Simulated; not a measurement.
# ZrRb2Cl6, a composed functional: a self-consistent calculation at fixed positions

Program: an electronic-structure code (development build), plane waves with its own PAW datasets. The cell is strained, with displaced atoms. It was generated, and needn't be a real material.

## Input

Lengths are in Å, energies in eV and positions fractional. Keys for the starting density, mixing and convergence are left out.

```yaml
crystal:
  lattice:
    - [-0.025008, 4.864774, 4.926228]
    - [4.912547, -0.035377, 4.936597]
    - [4.866298, 4.828895, 0.010871]
  atoms:
    - { symbol: Zr, position: [0.017863, 0.00106, 0.991198] }
    - { symbol: Rb, position: [0.254266, 0.247286, 0.246638] }
    - { symbol: Rb, position: [0.760648, 0.746015, 0.758375] }
    - { symbol: Cl, position: [0.751168, 0.244875, 0.239396] }
    - { symbol: Cl, position: [0.247412, 0.753735, 0.248513] }
    - { symbol: Cl, position: [0.246509, 0.753987, 0.769372] }
    - { symbol: Cl, position: [0.778205, 0.241845, 0.738733] }
    - { symbol: Cl, position: [0.233724, 0.249281, 0.760755] }
    - { symbol: Cl, position: [0.770721, 0.751135, 0.241282] }
kpoints:
  mp_grid: { grid: [3, 3, 3], shift: [0.5, 0.5, 0.0] }
magnetization:
  spin_polarized: false
scf:
  occupations: { method: fermi_dirac, width: 0.0482 }
  lower_state_search: "off"
hamiltonian:
  pseudopotentials: { kind: paw }
  xc: { exchange: r2scan, correlation: pbe }
basis:
  ecutwfc: 500
```

## Result

- Free energy: -17271.7532 eV per cell, -1919.0837 eV per atom (its zero depends on the PAW datasets)
- Energy extrapolated to zero smearing: -17271.7532 eV per cell
- Valence electrons: 72
- k-points at the start of the run: 14
- Spin: not polarised

Electrons near each atom are the smooth valence density's integral over a sphere (radii in Å: Zr 1.40, Rb 1.40, Cl 1.28). The spheres may overlap, only waves up to 11 Å⁻¹ are summed, and the values aren't ionic charges.

| Atom | Electrons |
|---|---|
| Zr 1 | 10.30 |
| Rb 2 | 7.47 |
| Rb 3 | 7.47 |
| Cl 4 | 6.33 |
| Cl 5 | 6.34 |
| Cl 6 | 6.37 |
| Cl 7 | 6.34 |
| Cl 8 | 6.38 |
| Cl 9 | 6.32 |

Long-wave Fourier components of the smooth valence density, as the integral over the cell of the density times exp(-iG·r), in electrons:

| h k l | d, Å | Re | Im |
|---|---|---|---|
| 0 1 0 | 5.690 | 10.1 | -0.05 |
| 1 0 0 | 5.675 | 12.2 | -1.06 |
| 1 1 1 | 5.635 | 10.9 | -0.57 |
| 0 0 1 | 5.619 | 11.2 | 0.38 |
| 1 1 0 | 4.926 | 6.85 | -1.16 |
| 0 1 1 | 4.902 | 6.88 | 1.13 |
| 1 0 1 | 4.864 | 6.81 | 0.31 |
| 1 2 1 | 3.482 | 8.16 | -0.48 |
| 1 -1 0 | 3.478 | 8.09 | -0.74 |
| 1 0 -1 | 3.467 | 8.04 | -2.70 |
| 2 1 1 | 3.461 | 8.12 | -0.94 |
| 0 1 -1 | 3.461 | 8.00 | 0.37 |
| 1 1 2 | 3.428 | 8.12 | -0.59 |
| 1 2 0 | 2.973 | 4.82 | -0.71 |

This state isn't known to be the ground state.
